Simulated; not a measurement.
# Ag4Pd, a composed functional: a self-consistent calculation at fixed positions

Program: an electronic-structure code (development build), plane waves with its own PAW datasets. The cell is a known structure type with other elements put in, then strained and with its atoms displaced. It was generated, and needn't be a real material.

## Input

Lengths are in Å, energies in eV and positions fractional. Keys for the starting density, mixing and convergence are left out.

```yaml
crystal:
  lattice:
    - [-0.063129, 0.025178, 3.901989]
    - [3.335153, -3.30848, 1.880172]
    - [3.163383, 3.073581, -1.981431]
  atoms:
    - { symbol: Ag, position: [0.45568, 0.75847, 0.599445] }
    - { symbol: Ag, position: [0.263422, 0.376381, 0.814547] }
    - { symbol: Ag, position: [0.572882, 0.255849, 0.373344] }
    - { symbol: Ag, position: [0.809249, 0.618224, 0.248614] }
    - { symbol: Pd, position: [0.983869, 0.048327, 0.021048] }
kpoints:
  mp_grid: { grid: [5, 4, 4], shift: [0.5, 0.5, 0.5] }
magnetization:
  spin_polarized: false
scf:
  occupations: { method: methfessel_paxton, width: 0.2256 }
  lower_state_search: "off"
hamiltonian:
  pseudopotentials: { kind: paw }
  xc: { exchange: r2scan, correlation: pbesol }
basis:
  ecutwfc: 500
```

## Result

- Free energy: -37443.1210 eV per cell, -7488.6242 eV per atom (its zero depends on the PAW datasets)
- Energy extrapolated to zero smearing: -37443.1198 eV per cell
- Valence electrons: 94
- k-points at the start of the run: 40
- Spin: not polarised

Electrons near each atom are the smooth valence density's integral over a sphere (radii in Å: Ag 1.40, Pd 1.40). The spheres may overlap, only waves up to 11 Å⁻¹ are summed, and the values aren't ionic charges.

| Atom | Electrons |
|---|---|
| Ag 1 | 18.25 |
| Ag 2 | 18.31 |
| Ag 3 | 18.36 |
| Ag 4 | 18.31 |
| Pd 5 | 17.36 |

Long-wave Fourier components of the smooth valence density, as its integral over the cell times exp(-iG·r), in electrons:

| h k l | d, Å | Re | Im |
|---|---|---|---|
| 0 1 0 | 4.727 | -8.50 | -4.90 |
| 0 0 1 | 4.396 | -2.70 | -5.21 |
| 1 0 -1 | 3.389 | -0.53 | 1.48 |
| 1 0 0 | 3.346 | -8.86 | 2.68 |
| 1 1 -1 | 3.313 | 1.43 | 4.16 |
| 1 1 0 | 3.297 | 1.02 | 0.64 |
| 0 1 1 | 3.242 | 7.50 | -8.51 |
| 0 1 -1 | 3.197 | 7.81 | -8.99 |
| 1 -1 -1 | 2.407 | 45.6 | 1.56 |
| 1 -1 0 | 2.383 | 12.7 | 1.15 |
| 0 2 0 | 2.363 | -11.7 | -3.44 |
| 1 2 0 | 2.330 | 46.3 | -11.7 |
| 1 2 -1 | 2.328 | 4.98 | -0.74 |
| 1 0 -2 | 2.304 | 2.17 | 0.34 |

This state isn't known to be the ground state.
